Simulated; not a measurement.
# Si14Ag14Sr7, a composed functional: a self-consistent calculation at fixed positions

Program: an electronic-structure code (development build), plane waves with its own PAW datasets. The cell is a slab in vacuum. It was generated, and needn't be a real material.

## Input

Lengths are in Å, energies in eV and positions fractional. Keys for the starting density, mixing and convergence are left out.

```yaml
crystal:
  lattice:
    - [4.342902, 0.0, 0.0]
    - [0.023792, 4.308613, 0.0]
    - [0.0, 0.0, 51.61727036]
  atoms:
    - { symbol: Si, position: [0.676704, 0.669982, 0.20796868] }
    - { symbol: Si, position: [0.1894, 0.13773, 0.30877654] }
    - { symbol: Si, position: [0.702489, 0.602132, 0.40747339] }
    - { symbol: Si, position: [0.225524, 0.077482, 0.50811486] }
    - { symbol: Si, position: [0.737491, 0.553939, 0.60544993] }
    - { symbol: Si, position: [0.238283, 0.014672, 0.70585664] }
    - { symbol: Si, position: [0.751831, 0.494178, 0.80599261] }
    - { symbol: Si, position: [0.69038, 0.67531, 0.16467357] }
    - { symbol: Si, position: [0.183458, 0.159953, 0.26406749] }
    - { symbol: Si, position: [0.709882, 0.612087, 0.36410272] }
    - { symbol: Si, position: [0.224386, 0.091731, 0.46243799] }
    - { symbol: Si, position: [0.727709, 0.56511, 0.56281952] }
    - { symbol: Si, position: [0.242945, 0.032468, 0.66175742] }
    - { symbol: Si, position: [0.758192, 0.512211, 0.76123859] }
    - { symbol: Ag, position: [0.193691, 0.658633, 0.23656225] }
    - { symbol: Ag, position: [0.706112, 0.133933, 0.33573132] }
    - { symbol: Ag, position: [0.201638, 0.59644, 0.43447044] }
    - { symbol: Ag, position: [0.723686, 0.071198, 0.53488524] }
    - { symbol: Ag, position: [0.243999, 0.548124, 0.63469741] }
    - { symbol: Ag, position: [0.752503, 0.013083, 0.73402747] }
    - { symbol: Ag, position: [0.262295, 0.481715, 0.83286553] }
    - { symbol: Ag, position: [0.676209, 0.162459, 0.235992] }
    - { symbol: Ag, position: [0.199304, 0.643259, 0.33503964] }
    - { symbol: Ag, position: [0.71635, 0.10568, 0.43582321] }
    - { symbol: Ag, position: [0.229776, 0.570478, 0.53521714] }
    - { symbol: Ag, position: [0.740264, 0.038687, 0.63456429] }
    - { symbol: Ag, position: [0.242725, 0.517771, 0.7339852] }
    - { symbol: Ag, position: [0.766527, 0.982658, 0.83532643] }
    - { symbol: Sr, position: [0.186897, 0.161701, 0.18630988] }
    - { symbol: Sr, position: [0.691804, 0.644116, 0.28647823] }
    - { symbol: Sr, position: [0.200315, 0.112882, 0.38622384] }
    - { symbol: Sr, position: [0.728868, 0.582082, 0.48488651] }
    - { symbol: Sr, position: [0.225113, 0.067074, 0.58414372] }
    - { symbol: Sr, position: [0.743377, 0.536371, 0.68353225] }
    - { symbol: Sr, position: [0.261853, 0.002097, 0.78409546] }
kpoints:
  mp_grid: { grid: [4, 4, 1], shift: [0.0, 0.0, 0.0] }
magnetization:
  spin_polarized: false
scf:
  occupations: { method: fermi_dirac, width: 0.1477 }
  lower_state_search: "off"
hamiltonian:
  pseudopotentials: { kind: paw }
  xc: { exchange: r2scan, correlation: pbe }
efield:
  axis: 3
  dipole_correction: true
  amplitude: 0.23
basis:
  ecutwfc: 500
```

## Result

- Free energy: -140287.1947 eV per cell, -4008.2056 eV per atom (its zero depends on the PAW datasets)
- Energy extrapolated to zero smearing: -140286.8048 eV per cell
- Valence electrons: 392
- k-points at the start of the run: 10
- Spin: not polarised

Electrons near each atom are the smooth valence density's integral over a sphere (radii in Å: Si 1.40, Ag 1.40, Sr 1.40). The spheres may overlap, only waves up to 11 Å⁻¹ are summed, and the values aren't ionic charges.

| Atom | Electrons |
|---|---|
| Si 1 | 3.55 |
| Si 2 | 3.55 |
| Si 3 | 3.56 |
| Si 4 | 3.50 |
| Si 5 | 3.54 |
| Si 6 | 3.51 |
| Si 7 | 3.48 |
| Si 8 | 3.14 |
| Si 9 | 3.50 |
| Si 10 | 3.52 |
| Si 11 | 3.49 |
| Si 12 | 3.59 |
| Si 13 | 3.55 |
| Si 14 | 3.52 |
| Ag 15 | 18.24 |
| Ag 16 | 18.26 |
| Ag 17 | 18.26 |
| Ag 18 | 18.26 |
| Ag 19 | 18.24 |
| Ag 20 | 18.25 |
| Ag 21 | 18.07 |
| Ag 22 | 18.24 |
| Ag 23 | 18.26 |
| Ag 24 | 18.27 |
| Ag 25 | 18.26 |
| Ag 26 | 18.24 |
| Ag 27 | 18.25 |
| Ag 28 | 18.02 |
| Sr 29 | 8.05 |
| Sr 30 | 8.09 |
| Sr 31 | 8.10 |
| Sr 32 | 8.09 |
| Sr 33 | 8.10 |
| Sr 34 | 8.10 |
| Sr 35 | 8.08 |

Long-wave Fourier components of the smooth valence density, as its integral over the cell times exp(-iG·r), in electrons:

| h k l | d, Å | Re | Im |
|---|---|---|---|
| 0 0 1 | 51.617 | -145 | 17.3 |
| 0 0 2 | 25.809 | -82.6 | 20.7 |
| 0 0 3 | 17.206 | -15.7 | 6.91 |
| 0 0 4 | 12.904 | 24.3 | -14.8 |
| 0 0 5 | 10.323 | 29.3 | -26.1 |
| 0 0 6 | 8.603 | 11.4 | -16.0 |
| 0 0 7 | 7.374 | -3.15 | 12.8 |
| 0 0 8 | 6.452 | -3.89 | 42.1 |
| 0 0 9 | 5.735 | 17.1 | 58.3 |
| 0 0 10 | 5.162 | -99.1 | -139 |
| 0 0 11 | 4.692 | 56.8 | 42.2 |
| 1 0 0 | 4.343 | 1.76 | -1.97 |
| 1 0 1 | 4.327 | -1.28 | -0.94 |
| 1 0 -1 | 4.327 | -1.30 | -2.32 |

This state isn't known to be the ground state.
